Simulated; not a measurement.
# V2Mo2O8, PBE +U: a self-consistent calculation at fixed positions

Program: an electronic-structure code (development build), plane waves with its own PAW datasets. The cell is a known structure type with other elements put in, at an estimated volume. It was generated, and needn't be a real material.

## Input

Lengths are in Å, energies in eV and positions fractional. Keys for the starting density, mixing and convergence are left out.

```yaml
crystal:
  lattice:
    - [4.846141, 0.0, 0.0]
    - [0.0, 5.78300626, 0.0]
    - [-0.09980019, 0.0, 5.01509412]
  atoms:
    - { symbol: V, position: [0.5, 0.6849, 0.25], spin: 2.0 }
    - { symbol: V, position: [0.5, 0.3151, 0.75], spin: -2.0 }
    - { symbol: Mo, position: [0.0, 0.18, 0.25], spin: 2.0 }
    - { symbol: Mo, position: [0.0, 0.82, 0.75], spin: -2.0 }
    - { symbol: O, position: [0.211, 0.102, 0.941] }
    - { symbol: O, position: [0.789, 0.102, 0.559] }
    - { symbol: O, position: [0.789, 0.898, 0.059] }
    - { symbol: O, position: [0.211, 0.898, 0.441] }
    - { symbol: O, position: [0.25, 0.375, 0.392] }
    - { symbol: O, position: [0.75, 0.375, 0.108] }
    - { symbol: O, position: [0.75, 0.625, 0.608] }
    - { symbol: O, position: [0.25, 0.625, 0.892] }
kpoints:
  mp_grid: { grid: [4, 3, 4], shift: [0.0, 0.0, 0.5] }
magnetization:
  spin_polarized: true
scf:
  occupations: { method: fermi_dirac }
hamiltonian:
  pseudopotentials: { kind: paw }
  xc: pbe
  hubbard:
    projectors: all-electron-ortho-atomic
    sites:
      - { species: Mo, l: d, u_eff: 2.07 }
      - { species: V, l: d, u_eff: 3.89 }
basis:
  ecutwfc: 420
```

## Result

- Free energy: -20271.4921 eV per cell, -1689.2910 eV per atom (its zero depends on the PAW datasets)
- Energy extrapolated to zero smearing: -20271.4906 eV per cell
- Valence electrons: 102
- k-points at the start of the run: 16
- Spin: collinear
- Total spin moment of the cell: about 0.0 μB

Electrons near each atom are the smooth valence density's integral over a sphere (radii in Å: V 1.40, Mo 1.40, O 0.95). The spheres may overlap, only waves up to 11 Å⁻¹ are summed, and the values aren't ionic charges. The spin moments are the program's own, from other spheres that don't overlap.

| Atom | Electrons | Spin moment, μB |
|---|---|---|
| V 1 | 11.99 | 2.20 |
| V 2 | 11.99 | -2.20 |
| Mo 3 | 13.76 | -0.03 |
| Mo 4 | 13.76 | 0.03 |
| O 5 | 5.75 | 0.02 |
| O 6 | 5.75 | 0.02 |
| O 7 | 5.75 | -0.02 |
| O 8 | 5.75 | -0.02 |
| O 9 | 5.76 | 0.00 |
| O 10 | 5.76 | 0.00 |
| O 11 | 5.76 | 0.00 |
| O 12 | 5.76 | 0.00 |

Long-wave Fourier components of the smooth valence density, as its integral over the cell times exp(-iG·r), in electrons:

| h k l | d, Å | Re | Im |
|---|---|---|---|
| 0 1 0 | 5.783 | 2.99 | 0.00 |
| 1 0 0 | 4.845 | 5.20 | 0.00 |
| 0 1 1 | 3.789 | -3.52 | 0.00 |
| 0 1 -1 | 3.789 | 3.52 | 0.00 |
| 1 1 0 | 3.714 | 18.9 | 0.00 |
| 1 -1 0 | 3.714 | 18.9 | 0.00 |
| 1 1 -1 | 3.007 | 28.0 | 0.00 |
| 1 -1 -1 | 3.007 | -28.0 | 0.00 |
| 1 1 1 | 2.963 | -27.4 | 0.00 |
| 1 -1 1 | 2.963 | 27.4 | 0.00 |
| 0 2 0 | 2.892 | -15.4 | 0.00 |
| 0 0 2 | 2.507 | -11.9 | 0.00 |
| 0 2 1 | 2.505 | -4.80 | 0.00 |
| 0 2 -1 | 2.505 | 4.80 | 0.00 |

This state isn't known to be the ground state.
